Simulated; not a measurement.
# S, PBE: a self-consistent calculation at fixed positions

Program: an electronic-structure code (development build), plane waves with its own PAW datasets. The system is an isolated atom, molecule or cluster in a periodic box.

## Input

Lengths are in Å, energies in eV and positions fractional. Keys for the starting density, mixing and convergence are left out.

```yaml
crystal:
  lattice:
    - [7.767393, 0.0, 0.0]
    - [0.0, 6.165062, 0.0]
    - [0.0, 0.0, 9.708553]
  atoms:
    - { symbol: S, position: [0.439457, 0.780916, 0.994434] }
kpoints:
  mp_grid: { grid: [1, 1, 1], shift: [0.0, 0.0, 0.0] }
magnetization:
  spin_polarized: false
scf:
  occupations: { method: fermi_dirac }
  lower_state_search: "off"
hamiltonian:
  pseudopotentials: { kind: paw }
  xc: pbe
basis:
  ecutwfc: 420
```

## Result

- Free energy: -898.3233 eV per cell, -898.3233 eV per atom (its zero depends on the PAW datasets)
- Energy extrapolated to zero smearing: -898.1324 eV per cell
- Valence electrons: 6
- k-points at the start of the run: 1
- Spin: not polarised

Electrons near each atom are the smooth valence density's integral over a sphere (radii in Å: S 1.32). The spheres may overlap, only waves up to 11 Å⁻¹ are summed, and the values aren't ionic charges.

| Atom | Electrons |
|---|---|
| S 1 | 4.70 |

Long-wave Fourier components of the smooth valence density, as its integral over the cell times exp(-iG·r), in electrons:

| h k l | d, Å | Re | Im |
|---|---|---|---|
| 0 0 1 | 9.709 | 5.48 | 0.19 |
| 1 0 0 | 7.767 | -4.85 | -1.94 |
| 0 1 0 | 6.165 | 0.94 | 4.75 |
| 1 0 1 | 6.065 | -4.39 | -1.93 |
| 1 0 -1 | 6.065 | -4.51 | -1.62 |
| 0 1 1 | 5.204 | 0.70 | 4.39 |
| 0 1 -1 | 5.204 | 1.01 | 4.33 |
| 0 0 2 | 4.854 | 4.23 | 0.30 |
| 1 1 0 | 4.829 | 0.78 | -4.16 |
| 1 -1 0 | 4.829 | -2.30 | 3.56 |
| 1 1 1 | 4.324 | 0.85 | -3.80 |
| 1 1 -1 | 4.324 | 0.59 | -3.85 |
| 1 -1 1 | 4.324 | -2.23 | 3.19 |
| 1 -1 -1 | 4.324 | -2.00 | 3.34 |

This state isn't known to be the ground state.
